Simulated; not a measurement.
# NiAgO2, r2SCAN: a self-consistent calculation at fixed positions

Program: an electronic-structure code (development build), plane waves with its own PAW datasets. The cell is strained, with displaced atoms. It was generated, and needn't be a real material.

## Input

Lengths are in Å, energies in eV and positions fractional. Keys for the starting density, mixing and convergence are left out.

```yaml
crystal:
  lattice:
    - [2.983662, -0.001736, -0.005536]
    - [-1.493334, 2.575647, 0.006751]
    - [-0.010531, -1.706934, 6.189185]
  atoms:
    - { symbol: Ni, position: [0.512448, 0.943492, 0.515479] }
    - { symbol: Ag, position: [0.964341, 0.956637, 0.983046] }
    - { symbol: O, position: [0.109846, 0.228227, 0.347681] }
    - { symbol: O, position: [0.875846, 0.783599, 0.639196] }
kpoints:
  mp_grid: { grid: [7, 7, 3], shift: [0.5, 0.0, 0.0] }
magnetization:
  spin_polarized: true
scf:
  occupations: { method: fermi_dirac }
hamiltonian:
  pseudopotentials: { kind: paw }
  xc: r2scan
basis:
  ecutwfc: 500
```

## Result

- Free energy: -14583.2863 eV per cell, -3645.8216 eV per atom (its zero depends on the PAW datasets)
- Energy extrapolated to zero smearing: -14583.2654 eV per cell
- Valence electrons: 49
- k-points at the start of the run: 74
- Spin: collinear
- Total spin moment of the cell: about 1.0 μB

Electrons near each atom are the smooth valence density's integral over a sphere (radii in Å: Ni 1.38, Ag 1.40, O 0.95). The spheres may overlap, only waves up to 11 Å⁻¹ are summed, and the values aren't ionic charges. The spin moments are the program's own, from other spheres that don't overlap.

| Atom | Electrons | Spin moment, μB |
|---|---|---|
| Ni 1 | 18.85 | 0.82 |
| Ag 2 | 18.03 | 0.00 |
| O 3 | 5.62 | 0.03 |
| O 4 | 5.83 | 0.03 |

Long-wave Fourier components of the smooth valence density, as its integral over the cell times exp(-iG·r), in electrons:

| h k l | d, Å | Re | Im |
|---|---|---|---|
| 0 0 1 | 6.192 | -6.40 | 3.10 |
| 0 0 2 | 3.096 | 23.6 | -0.06 |
| 1 -1 0 | 2.560 | 6.04 | 5.15 |
| 1 0 0 | 2.555 | 4.29 | 3.71 |
| 0 1 -1 | 2.549 | 5.09 | -4.01 |
| 1 0 -1 | 2.487 | 23.5 | 1.47 |
| 1 -1 1 | 2.485 | 21.3 | -5.46 |
| 0 1 0 | 2.483 | 23.1 | 7.07 |
| 1 -1 -1 | 2.262 | 13.7 | -5.61 |
| 1 0 1 | 2.254 | 13.7 | 0.58 |
| 0 1 -2 | 2.249 | 12.6 | 7.38 |
| 1 0 -2 | 2.121 | -7.19 | -0.96 |
| 0 1 1 | 2.119 | -7.87 | 0.55 |
| 1 -1 2 | 2.116 | -4.99 | 7.06 |

This state isn't known to be the ground state.
